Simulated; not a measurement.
# VCl2, a composed functional: a self-consistent calculation at fixed positions

Program: an electronic-structure code (development build), plane waves with its own PAW datasets. The cell matches entry 1528165 of the Crystallography Open Database, at 0.991 times its volume per atom.

## Input

Lengths are in Å, energies in eV and positions fractional. Keys for the starting density, mixing and convergence are left out.

```yaml
crystal:
  lattice:
    - [1.794458, 3.108091, 0.0]
    - [-1.794458, 3.108091, 0.0]
    - [0.0, 0.0, 5.81205]
  atoms:
    - { symbol: V, position: [0.0, 0.0, 0.0] }
    - { symbol: Cl, position: [0.3333, 0.3334, 0.25] }
    - { symbol: Cl, position: [0.6667, 0.6666, 0.75] }
kpoints:
  mp_grid: { grid: [6, 6, 3], shift: [0.0, 0.0, 0.0] }
magnetization:
  spin_polarized: false
scf:
  occupations: { method: fermi_dirac }
  lower_state_search: "off"
hamiltonian:
  pseudopotentials: { kind: paw }
  xc: { exchange: { rpw86: 0.59, slater: 0.41 }, correlation: pbesol }
basis:
  ecutwfc: 420
```

## Result

- Free energy: -5039.7240 eV per cell, -1679.9080 eV per atom (its zero depends on the PAW datasets)
- Energy extrapolated to zero smearing: -5039.6474 eV per cell
- Valence electrons: 27
- k-points at the start of the run: 34
- Spin: not polarised

Electrons near each atom are the smooth valence density's integral over a sphere (radii in Å: V 1.40, Cl 1.28). The spheres may overlap, only waves up to 11 Å⁻¹ are summed, and the values aren't ionic charges.

| Atom | Electrons |
|---|---|
| V 1 | 11.90 |
| Cl 2 | 6.21 |
| Cl 3 | 6.21 |

Long-wave Fourier components of the smooth valence density, as its integral over the cell times exp(-iG·r), in electrons:

| h k l | d, Å | Re | Im |
|---|---|---|---|
| 0 0 1 | 5.812 | 11.2 | 0.00 |
| 0 1 0 | 3.108 | 4.87 | 0.00 |
| 1 0 0 | 3.108 | 4.88 | 0.00 |
| 1 1 0 | 3.108 | 4.88 | 0.00 |
| 0 0 2 | 2.906 | 1.50 | 0.00 |
| 0 1 1 | 2.741 | 2.53 | 0.00 |
| 0 1 -1 | 2.741 | 13.0 | 0.00 |
| 1 0 1 | 2.741 | 2.53 | 0.00 |
| 1 0 -1 | 2.741 | 13.0 | 0.00 |
| 1 1 1 | 2.741 | 13.0 | 0.00 |
| 1 1 -1 | 2.741 | 2.53 | 0.00 |
| 0 1 2 | 2.123 | 7.77 | 0.00 |
| 0 1 -2 | 2.123 | 7.87 | 0.00 |
| 1 0 2 | 2.123 | 7.77 | 0.00 |

This state isn't known to be the ground state.
